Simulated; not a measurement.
# SnRhFe, PBE: a self-consistent calculation at fixed positions

Program: an electronic-structure code (development build), plane waves with its own PAW datasets. The cell is a known structure type with other elements put in, then strained and with its atoms displaced. It was generated, and needn't be a real material.

## Input

Lengths are in Å, energies in eV and positions fractional. Keys for the starting density, mixing and convergence are left out.

```yaml
crystal:
  lattice:
    - [0.014037, 3.130469, 3.08223]
    - [3.132678, 0.009557, 3.086709]
    - [3.13317, 3.13544, 0.009066]
  atoms:
    - { symbol: Sn, position: [0.009386, 0.014155, 0.977967] }
    - { symbol: Rh, position: [0.227718, 0.259907, 0.26421] }
    - { symbol: Fe, position: [0.50149, 0.48037, 0.507623] }
kpoints:
  mp_grid: { grid: [5, 5, 5], shift: [0.0, 0.0, 0.0] }
magnetization:
  spin_polarized: false
scf:
  occupations: { method: fermi_dirac }
  lower_state_search: "off"
hamiltonian:
  pseudopotentials: { kind: paw }
  xc: pbe
basis:
  ecutwfc: 420
```

## Result

- Free energy: -16906.4660 eV per cell, -5635.4887 eV per atom (its zero depends on the PAW datasets)
- Energy extrapolated to zero smearing: -16906.3382 eV per cell
- Valence electrons: 47
- k-points at the start of the run: 63
- Spin: not polarised

Electrons near each atom are the smooth valence density's integral over a sphere (radii in Å: Sn 1.40, Rh 1.40, Fe 1.40). The spheres may overlap, only waves up to 11 Å⁻¹ are summed, and the values aren't ionic charges.

| Atom | Electrons |
|---|---|
| Sn 1 | 12.30 |
| Rh 2 | 16.29 |
| Fe 3 | 15.29 |

Long-wave Fourier components of the smooth valence density, as its integral over the cell times exp(-iG·r), in electrons:

| h k l | d, Å | Re | Im |
|---|---|---|---|
| 1 1 1 | 3.605 | -2.98 | 11.3 |
| 0 0 1 | 3.591 | -4.34 | -10.2 |
| 0 1 0 | 3.590 | -3.86 | -14.5 |
| 1 0 0 | 3.583 | -1.46 | -12.5 |
| 1 0 1 | 3.128 | 8.96 | -0.57 |
| 0 1 1 | 3.126 | 9.07 | 2.99 |
| 1 1 0 | 3.080 | 8.79 | -0.75 |
| 1 1 2 | 2.216 | 22.7 | 0.15 |
| 1 -1 0 | 2.206 | 22.5 | 0.49 |
| 1 2 1 | 2.199 | 22.4 | 0.59 |
| 2 1 1 | 2.196 | 22.6 | 1.09 |
| 0 1 -1 | 2.193 | 22.3 | 0.45 |
| 1 0 -1 | 2.189 | 22.2 | 0.93 |
| 1 2 2 | 1.887 | -4.06 | -6.83 |

This state isn't known to be the ground state.
